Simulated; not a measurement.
# F12I2Au2, r2SCAN: a self-consistent calculation at fixed positions

Program: an electronic-structure code (development build), plane waves with its own PAW datasets. The cell is a known structure type with other elements put in, at an estimated volume. It was generated, and needn't be a real material.

## Input

Lengths are in Å, energies in eV and positions fractional. Keys for the starting density, mixing and convergence are left out.

```yaml
crystal:
  lattice:
    - [5.565841, 0.0, 0.0]
    - [0.0, 5.991905, 0.0]
    - [-1.77498, 0.0, 8.810843]
  atoms:
    - { symbol: F, position: [0.353, 0.061, 0.293] }
    - { symbol: F, position: [0.647, 0.561, 0.707] }
    - { symbol: F, position: [0.807, 0.902, 0.424] }
    - { symbol: F, position: [0.193, 0.402, 0.576] }
    - { symbol: F, position: [0.724, 0.46, 0.377] }
    - { symbol: F, position: [0.276, 0.96, 0.623] }
    - { symbol: F, position: [0.291, 0.014, 0.954] }
    - { symbol: F, position: [0.709, 0.514, 0.046] }
    - { symbol: F, position: [0.182, 0.428, 0.922] }
    - { symbol: F, position: [0.818, 0.928, 0.078] }
    - { symbol: I, position: [0.453, 0.248, 0.6721] }
    - { symbol: I, position: [0.547, 0.748, 0.3279] }
    - { symbol: Au, position: [0.2596, 0.25, 0.0917] }
    - { symbol: Au, position: [0.7404, 0.75, 0.9083] }
    - { symbol: F, position: [0.228, 0.547, 0.228] }
    - { symbol: F, position: [0.772, 0.047, 0.772] }
kpoints:
  mp_grid: { grid: [4, 3, 2], shift: [0.0, 0.0, 0.0] }
magnetization:
  spin_polarized: false
scf:
  occupations: { method: fermi_dirac }
  lower_state_search: "off"
hamiltonian:
  pseudopotentials: { kind: paw }
  xc: r2scan
basis:
  ecutwfc: 500
```

## Result

- Free energy: -51084.1907 eV per cell, -3192.7619 eV per atom (its zero depends on the PAW datasets)
- Energy extrapolated to zero smearing: -51084.1790 eV per cell
- Valence electrons: 156
- k-points at the start of the run: 12
- Spin: not polarised

Electrons near each atom are the smooth valence density's integral over a sphere (radii in Å: F 0.96, I 1.40, Au 1.40). The spheres may overlap, only waves up to 11 Å⁻¹ are summed, and the values aren't ionic charges.

| Atom | Electrons |
|---|---|
| F 1 | 6.69 |
| F 2 | 6.69 |
| F 3 | 6.80 |
| F 4 | 6.80 |
| F 5 | 6.68 |
| F 6 | 6.68 |
| F 7 | 6.68 |
| F 8 | 6.68 |
| F 9 | 6.73 |
| F 10 | 6.73 |
| I 11 | 15.39 |
| I 12 | 15.39 |
| Au 13 | 18.00 |
| Au 14 | 18.00 |
| F 15 | 6.67 |
| F 16 | 6.67 |

Long-wave Fourier components of the smooth valence density, as its integral over the cell times exp(-iG·r), in electrons:

| h k l | d, Å | Re | Im |
|---|---|---|---|
| 0 0 1 | 8.811 | 16.4 | 0.00 |
| 1 0 0 | 5.456 | -29.8 | 0.00 |
| 1 0 -1 | 5.113 | 20.8 | 0.00 |
| 0 1 1 | 4.955 | 9.98 | 3.18 |
| 0 1 -1 | 4.955 | -9.98 | -3.18 |
| 0 0 2 | 4.405 | 0.23 | 0.00 |
| 1 0 1 | 4.276 | 2.73 | 0.00 |
| 1 1 0 | 4.034 | -44.5 | -1.72 |
| 1 -1 0 | 4.034 | 44.5 | -1.72 |
| 1 1 -1 | 3.889 | -6.44 | -0.25 |
| 1 -1 -1 | 3.889 | 6.44 | -0.25 |
| 1 0 -2 | 3.816 | 53.0 | 0.00 |
| 0 1 2 | 3.549 | -36.8 | 2.41 |
| 0 1 -2 | 3.549 | 36.8 | -2.41 |

This state isn't known to be the ground state.
